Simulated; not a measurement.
# InAg2Tm, PBE: a self-consistent calculation at fixed positions

Program: an electronic-structure code (development build), plane waves with its own PAW datasets. The cell is strained, with displaced atoms. It was generated, and needn't be a real material.

## Input

Lengths are in Å, energies in eV and positions fractional. Keys for the starting density, mixing and convergence are left out.

```yaml
crystal:
  lattice:
    - [-0.015298, 3.425088, 3.42679]
    - [3.394592, 0.00983, 3.401661]
    - [3.433728, 3.439095, -0.029306]
  atoms:
    - { symbol: In, position: [0.019382, 0.012944, 0.964662] }
    - { symbol: Ag, position: [0.289213, 0.244696, 0.26876] }
    - { symbol: Ag, position: [0.848708, 0.750525, 0.731129] }
    - { symbol: Tm, position: [0.563004, 0.545252, 0.438225] }
kpoints:
  mp_grid: { grid: [5, 5, 5], shift: [0.0, 0.0, 0.5] }
magnetization:
  spin_polarized: false
scf:
  occupations: { method: fermi_dirac }
  lower_state_search: "off"
hamiltonian:
  pseudopotentials: { kind: paw }
  xc: pbe
basis:
  ecutwfc: 420
```

## Result

- Free energy: -33691.0610 eV per cell, -8422.7653 eV per atom (its zero depends on the PAW datasets)
- Energy extrapolated to zero smearing: -33690.8539 eV per cell
- Valence electrons: 74
- k-points at the start of the run: 63
- Spin: not polarised

Electrons near each atom are the smooth valence density's integral over a sphere (radii in Å: In 1.40, Ag 1.40, Tm 1.40). The spheres may overlap, only waves up to 11 Å⁻¹ are summed, and the values aren't ionic charges.

| Atom | Electrons |
|---|---|
| In 1 | 11.57 |
| Ag 2 | 18.17 |
| Ag 3 | 18.20 |
| Tm 4 | 21.00 |

Long-wave Fourier components of the smooth valence density, as its integral over the cell times exp(-iG·r), in electrons:

| h k l | d, Å | Re | Im |
|---|---|---|---|
| 0 0 1 | 3.988 | -11.2 | -4.82 |
| 1 0 0 | 3.966 | -2.41 | 3.52 |
| 1 1 1 | 3.942 | -10.4 | 6.41 |
| 0 1 0 | 3.927 | -7.50 | 4.32 |
| 1 1 0 | 3.429 | -3.26 | -1.39 |
| 1 0 1 | 3.427 | 0.37 | 12.3 |
| 0 1 1 | 3.421 | -2.24 | 2.52 |
| 1 0 -1 | 2.441 | 33.7 | -20.2 |
| 1 1 2 | 2.430 | 38.7 | -5.75 |
| 0 1 -1 | 2.425 | 37.2 | -10.0 |
| 2 1 1 | 2.422 | 29.9 | -24.5 |
| 1 -1 0 | 2.413 | 38.1 | -10.7 |
| 1 2 1 | 2.403 | 36.4 | -15.9 |
| 1 1 -1 | 2.078 | 3.80 | 6.30 |

This state isn't known to be the ground state.
